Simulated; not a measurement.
# BeF4, r2SCAN: a self-consistent calculation at fixed positions

Program: an electronic-structure code (development build), plane waves with its own PAW datasets. The system is an isolated atom, molecule or cluster in a periodic box.

## Input

Lengths are in Å, energies in eV and positions fractional. Keys for the starting density, mixing and convergence are left out.

```yaml
crystal:
  lattice:
    - [9.907886, 0.0, 0.0]
    - [0.0, 9.907886, 0.0]
    - [0.0, 0.0, 9.907886]
  atoms:
    - { symbol: Be, position: [0.5, 0.5, 0.5] }
    - { symbol: F, position: [0.58749388, 0.58749388, 0.58749388] }
    - { symbol: F, position: [0.58749388, 0.41250612, 0.41250612] }
    - { symbol: F, position: [0.41250612, 0.58749388, 0.41250612] }
    - { symbol: F, position: [0.41250612, 0.41250612, 0.58749388] }
kpoints:
  mp_grid: { grid: [1, 1, 1], shift: [0.0, 0.0, 0.0] }
magnetization:
  spin_polarized: false
scf:
  occupations: { method: gaussian, width: 0.018 }
  lower_state_search: "off"
hamiltonian:
  pseudopotentials: { kind: paw }
  xc: r2scan
basis:
  ecutwfc: 500
```

## Result

- Free energy: -3327.5185 eV per cell, -665.5037 eV per atom (its zero depends on the PAW datasets)
- Energy extrapolated to zero smearing: -3327.5047 eV per cell
- Valence electrons: 30
- k-points at the start of the run: 1
- Spin: not polarised

Electrons near each atom are the smooth valence density's integral over a sphere (radii in Å: Be 1.31, F 0.96). The spheres may overlap, only waves up to 11 Å⁻¹ are summed, and the values aren't ionic charges.

| Atom | Electrons |
|---|---|
| Be 1 | 6.87 |
| F 2 | 6.57 |
| F 3 | 6.57 |
| F 4 | 6.57 |
| F 5 | 6.57 |

Long-wave Fourier components of the smooth valence density, as its integral over the cell times exp(-iG·r), in electrons:

| h k l | d, Å | Re | Im |
|---|---|---|---|
| 0 0 1 | 9.908 | -25.0 | 0.00 |
| 0 1 0 | 9.908 | -25.0 | 0.00 |
| 1 0 0 | 9.908 | -25.0 | 0.00 |
| 0 1 1 | 7.006 | 20.8 | 0.00 |
| 0 1 -1 | 7.006 | 20.8 | 0.00 |
| 1 0 1 | 7.006 | 20.8 | 0.00 |
| 1 0 -1 | 7.006 | 20.8 | 0.00 |
| 1 1 0 | 7.006 | 20.8 | 0.00 |
| 1 -1 0 | 7.006 | 20.8 | 0.00 |
| 1 1 1 | 5.720 | -17.4 | -3.78 |
| 1 1 -1 | 5.720 | -17.4 | 3.78 |
| 1 -1 1 | 5.720 | -17.4 | 3.78 |
| 1 -1 -1 | 5.720 | -17.4 | -3.78 |
| 0 0 2 | 4.954 | 12.6 | 0.00 |

This state isn't known to be the ground state.
